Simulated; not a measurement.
# Nb, a composed functional: a self-consistent calculation at fixed positions

Program: an electronic-structure code (development build), plane waves with its own PAW datasets. The system is an isolated atom, molecule or cluster in a periodic box.

## Input

Lengths are in Å, energies in eV and positions fractional. Keys for the starting density, mixing and convergence are left out.

```yaml
crystal:
  lattice:
    - [9.376063, 0.0, 0.0]
    - [0.0, 9.962356, 0.0]
    - [0.0, 0.0, 9.695659]
  atoms:
    - { symbol: Nb, position: [0.5, 0.5, 0.5], spin: 5.0 }
kpoints:
  mp_grid: { grid: [1, 1, 1], shift: [0, 0, 0] }
magnetization:
  spin_polarized: true
scf:
  occupations: { method: fermi_dirac }
hamiltonian:
  pseudopotentials: { kind: paw }
  xc:
    exchange: hjs_pbesol
    correlation: pbesol
    exx: { coeff: 0.266, omega: 0.201 }
basis:
  ecutwfc: 420
```

## Result

- Free energy: -4507.6199 eV per cell, -4507.6199 eV per atom (its zero depends on the PAW datasets)
- Energy extrapolated to zero smearing: -4507.6199 eV per cell
- Valence electrons: 13
- k-points at the start of the run: 1
- Spin: collinear
- Total spin moment of the cell: about 5.0 μB

Electrons near each atom are the smooth valence density's integral over a sphere (radii in Å: Nb 1.40). The spheres may overlap, only waves up to 11 Å⁻¹ are summed, and the values aren't ionic charges. The spin moments are the program's own, from other spheres that don't overlap.

| Atom | Electrons | Spin moment, μB |
|---|---|---|
| Nb 1 | 11.11 | 4.99 |

Long-wave Fourier components of the smooth valence density, as its integral over the cell times exp(-iG·r), in electrons:

| h k l | d, Å | Re | Im |
|---|---|---|---|
| 0 1 0 | 9.962 | -12.1 | 0.00 |
| 0 0 1 | 9.696 | -12.1 | 0.00 |
| 1 0 0 | 9.376 | -12.0 | 0.00 |
| 0 1 1 | 6.948 | 11.2 | 0.00 |
| 0 1 -1 | 6.948 | 11.2 | 0.00 |
| 1 1 0 | 6.828 | 11.2 | 0.00 |
| 1 -1 0 | 6.828 | 11.2 | 0.00 |
| 1 0 1 | 6.740 | 11.1 | 0.00 |
| 1 0 -1 | 6.740 | 11.2 | 0.00 |
| 1 1 1 | 5.582 | -10.4 | 0.00 |
| 1 1 -1 | 5.582 | -10.5 | 0.00 |
| 1 -1 1 | 5.582 | -10.4 | 0.00 |
| 1 -1 -1 | 5.582 | -10.5 | 0.00 |
| 0 2 0 | 4.981 | 9.90 | 0.00 |

This state isn't known to be the ground state.
